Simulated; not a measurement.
# IAs4O6K, LDA: a self-consistent calculation at fixed positions

Program: an electronic-structure code (development build), plane waves with its own PAW datasets. The cell is a slab in vacuum. It was generated, and needn't be a real material.

## Input

Lengths are in Å, energies in eV and positions fractional. Keys for the starting density, mixing and convergence are left out.

```yaml
crystal:
  lattice:
    - [9.166168, 0.0, 0.0]
    - [-4.629978, -9.591448, 0.0]
    - [0.0, 0.0, 19.07961414]
  atoms:
    - { symbol: I, position: [0.18864, 0.974045, 0.48778149] }
    - { symbol: As, position: [0.953829, 0.164995, 0.51737755] }
    - { symbol: As, position: [0.62037, 0.167313, 0.5161726] }
    - { symbol: As, position: [0.761051, 0.768472, 0.46011917] }
    - { symbol: As, position: [0.425906, 0.769131, 0.46171789] }
    - { symbol: O, position: [0.840346, 0.263784, 0.53192417] }
    - { symbol: O, position: [0.606797, 0.303107, 0.46659585] }
    - { symbol: O, position: [0.110439, 0.302977, 0.46898696] }
    - { symbol: O, position: [0.274495, 0.636248, 0.51058222] }
    - { symbol: O, position: [0.772881, 0.637102, 0.51083606] }
    - { symbol: O, position: [0.54537, 0.678444, 0.44550167] }
    - { symbol: K, position: [0.41898, 0.433412, 0.55449833] }
kpoints:
  mp_grid: { grid: [2, 2, 1], shift: [0.0, 0.5, 0.0] }
magnetization:
  spin_polarized: false
scf:
  occupations: { method: cold, width: 0.0735 }
  lower_state_search: "off"
hamiltonian:
  pseudopotentials: { kind: paw }
  xc: lda
efield:
  axis: 3
  dipole_correction: true
basis:
  ecutwfc: 420
```

## Result

- Free energy: -31268.0061 eV per cell, -2605.6672 eV per atom (its zero depends on the PAW datasets)
- Energy extrapolated to zero smearing: -31268.0061 eV per cell
- Valence electrons: 122
- k-points at the start of the run: 2
- Spin: not polarised

Electrons near each atom are the smooth valence density's integral over a sphere (radii in Å: I 1.40, As 1.40, O 0.95, K 1.40). The spheres may overlap, only waves up to 11 Å⁻¹ are summed, and the values aren't ionic charges.

| Atom | Electrons |
|---|---|
| I 1 | 15.05 |
| As 2 | 14.51 |
| As 3 | 14.43 |
| As 4 | 14.61 |
| As 5 | 14.66 |
| O 6 | 5.68 |
| O 7 | 5.47 |
| O 8 | 5.46 |
| O 9 | 5.50 |
| O 10 | 5.51 |
| O 11 | 5.74 |
| K 12 | 7.76 |

Long-wave Fourier components of the smooth valence density, as the integral over the cell of the density times exp(-iG·r), in electrons:

| h k l | d, Å | Re | Im |
|---|---|---|---|
| 0 0 1 | 19.080 | -118 | -4.98 |
| 0 1 0 | 9.591 | 11.2 | 0.11 |
| 0 0 2 | 9.540 | 108 | 9.30 |
| 0 1 1 | 8.570 | -1.03 | -1.50 |
| 0 1 -1 | 8.570 | -21.8 | 2.26 |
| 1 -1 0 | 8.286 | 6.49 | 13.6 |
| 1 0 0 | 8.255 | -11.5 | 8.73 |
| 1 -1 1 | 7.600 | -4.41 | -15.5 |
| 1 -1 -1 | 7.600 | -6.91 | -10.2 |
| 1 0 1 | 7.576 | 10.7 | -5.44 |
| 1 0 -1 | 7.576 | 10.2 | -11.5 |
| 0 1 2 | 6.764 | -7.42 | 1.64 |
| 0 1 -2 | 6.764 | 31.4 | -5.15 |
| 0 0 3 | 6.360 | -91.9 | -12.4 |

This state isn't known to be the ground state.
